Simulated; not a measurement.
# RbIB3, r2SCAN: a self-consistent calculation at fixed positions

Program: an electronic-structure code (development build), plane waves with its own PAW datasets. The cell is a known structure type with other elements put in, at an estimated volume. It was generated, and needn't be a real material.

## Input

Lengths are in Å, energies in eV and positions fractional. Keys for the starting density, mixing and convergence are left out.

```yaml
crystal:
  lattice:
    - [4.525443, 0.0, 0.0]
    - [0.0, 4.525443, 0.0]
    - [0.0, 0.0, 4.525443]
  atoms:
    - { symbol: Rb, position: [0.0, 0.0, 0.0] }
    - { symbol: I, position: [0.5, 0.5, 0.5] }
    - { symbol: B, position: [0.5, 0.5, 0.0] }
    - { symbol: B, position: [0.0, 0.5, 0.5] }
    - { symbol: B, position: [0.5, 0.0, 0.5] }
kpoints:
  mp_grid: { grid: [4, 4, 4], shift: [0.5, 0.5, 0.5] }
magnetization:
  spin_polarized: false
scf:
  occupations: { method: fermi_dirac }
  lower_state_search: "off"
hamiltonian:
  pseudopotentials: { kind: paw }
  xc: r2scan
basis:
  ecutwfc: 500
```

## Result

- Free energy: -11262.8698 eV per cell, -2252.5740 eV per atom (its zero depends on the PAW datasets)
- Energy extrapolated to zero smearing: -11262.8365 eV per cell
- Valence electrons: 35
- k-points at the start of the run: 4
- Spin: not polarised

Electrons near each atom are the smooth valence density's integral over a sphere (radii in Å: Rb 1.40, I 1.40, B 1.15). The spheres may overlap, only waves up to 11 Å⁻¹ are summed, and the values aren't ionic charges.

| Atom | Electrons |
|---|---|
| Rb 1 | 7.54 |
| I 2 | 15.35 |
| B 3 | 2.48 |
| B 4 | 2.48 |
| B 5 | 2.48 |

Long-wave Fourier components of the smooth valence density, as its integral over the cell times exp(-iG·r), in electrons:

| h k l | d, Å | Re | Im |
|---|---|---|---|
| 0 0 1 | 4.525 | -8.90 | 0.00 |
| 0 1 0 | 4.525 | -8.90 | 0.00 |
| 1 0 0 | 4.525 | -8.90 | 0.00 |
| 0 1 1 | 3.200 | 13.5 | 0.00 |
| 0 1 -1 | 3.200 | 13.5 | 0.00 |
| 1 0 1 | 3.200 | 13.5 | 0.00 |
| 1 0 -1 | 3.200 | 13.5 | 0.00 |
| 1 1 0 | 3.200 | 13.5 | 0.00 |
| 1 -1 0 | 3.200 | 13.5 | 0.00 |
| 1 1 1 | 2.613 | -2.43 | 0.00 |
| 1 1 -1 | 2.613 | -2.43 | 0.00 |
| 1 -1 1 | 2.613 | -2.43 | 0.00 |
| 1 -1 -1 | 2.613 | -2.43 | 0.00 |
| 0 0 2 | 2.263 | 12.1 | 0.00 |

This state isn't known to be the ground state.
